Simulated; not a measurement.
# CdAg2O6, r2SCAN: a self-consistent calculation at fixed positions

Program: an electronic-structure code (development build), plane waves with its own PAW datasets. The cell is a known structure type with other elements put in, at an estimated volume, with no exact symmetry. It was generated, and needn't be a real material.

## Input

Lengths are in Å, energies in eV and positions fractional. Keys for the starting density, mixing and convergence are left out.

```yaml
crystal:
  lattice:
    - [4.83025279, 0.00615246, -0.01028581]
    - [-2.40979822, 4.15290841, -0.00291276]
    - [-0.01036903, -0.0093773, 4.89561947]
  atoms:
    - { symbol: Cd, position: [0.002051, 0.002962, 0.999905] }
    - { symbol: Ag, position: [0.328456, 0.663032, 0.486974] }
    - { symbol: Ag, position: [0.662101, 0.330303, 0.503812] }
    - { symbol: O, position: [0.623262, 0.001337, 0.291481] }
    - { symbol: O, position: [0.006686, 0.626682, 0.299202] }
    - { symbol: O, position: [0.37612, 0.378977, 0.298966] }
    - { symbol: O, position: [0.000527, 0.3783, 0.711417] }
    - { symbol: O, position: [0.373357, 0.001642, 0.713039] }
    - { symbol: O, position: [0.620936, 0.6175, 0.714539] }
kpoints:
  mp_grid: { grid: [4, 4, 4], shift: [0.0, 0.5, 0.0] }
magnetization:
  spin_polarized: false
scf:
  occupations: { method: fermi_dirac, width: 0.0108 }
  lower_state_search: "off"
hamiltonian:
  pseudopotentials: { kind: paw }
  xc: r2scan
basis:
  ecutwfc: 500
```

## Result

- Free energy: -26867.2511 eV per cell, -2985.2501 eV per atom (its zero depends on the PAW datasets)
- Energy extrapolated to zero smearing: -26867.2511 eV per cell
- Valence electrons: 94
- k-points at the start of the run: 32
- Spin: not polarised

Electrons near each atom are the smooth valence density's integral over a sphere (radii in Å: Cd 1.40, Ag 1.40, O 0.95). The spheres may overlap, only waves up to 11 Å⁻¹ are summed, and the values aren't ionic charges.

| Atom | Electrons |
|---|---|
| Cd 1 | 18.58 |
| Ag 2 | 20.64 |
| Ag 3 | 20.52 |
| O 4 | 5.84 |
| O 5 | 5.89 |
| O 6 | 5.90 |
| O 7 | 5.80 |
| O 8 | 5.79 |
| O 9 | 5.80 |

Long-wave Fourier components of the smooth valence density, as its integral over the cell times exp(-iG·r), in electrons:

| h k l | d, Å | Re | Im |
|---|---|---|---|
| 0 0 1 | 4.896 | -22.9 | -0.62 |
| 1 0 0 | 4.181 | -3.25 | -1.01 |
| 1 -1 0 | 4.172 | -3.29 | -0.15 |
| 0 1 0 | 4.156 | -3.47 | -0.67 |
| 1 0 -1 | 3.188 | 28.6 | 0.08 |
| 1 -1 -1 | 3.178 | 26.0 | -0.23 |
| 0 1 -1 | 3.174 | 26.6 | -0.03 |
| 1 -1 1 | 3.172 | 29.1 | 0.94 |
| 1 0 1 | 3.171 | 26.1 | 0.76 |
| 0 1 1 | 3.162 | 29.2 | 0.23 |
| 0 0 2 | 2.448 | 12.5 | 2.38 |
| 2 -1 0 | 2.415 | 21.1 | 0.78 |
| 1 1 0 | 2.406 | 21.6 | 0.91 |
| 1 -2 0 | 2.401 | 21.1 | -0.01 |

This state isn't known to be the ground state.
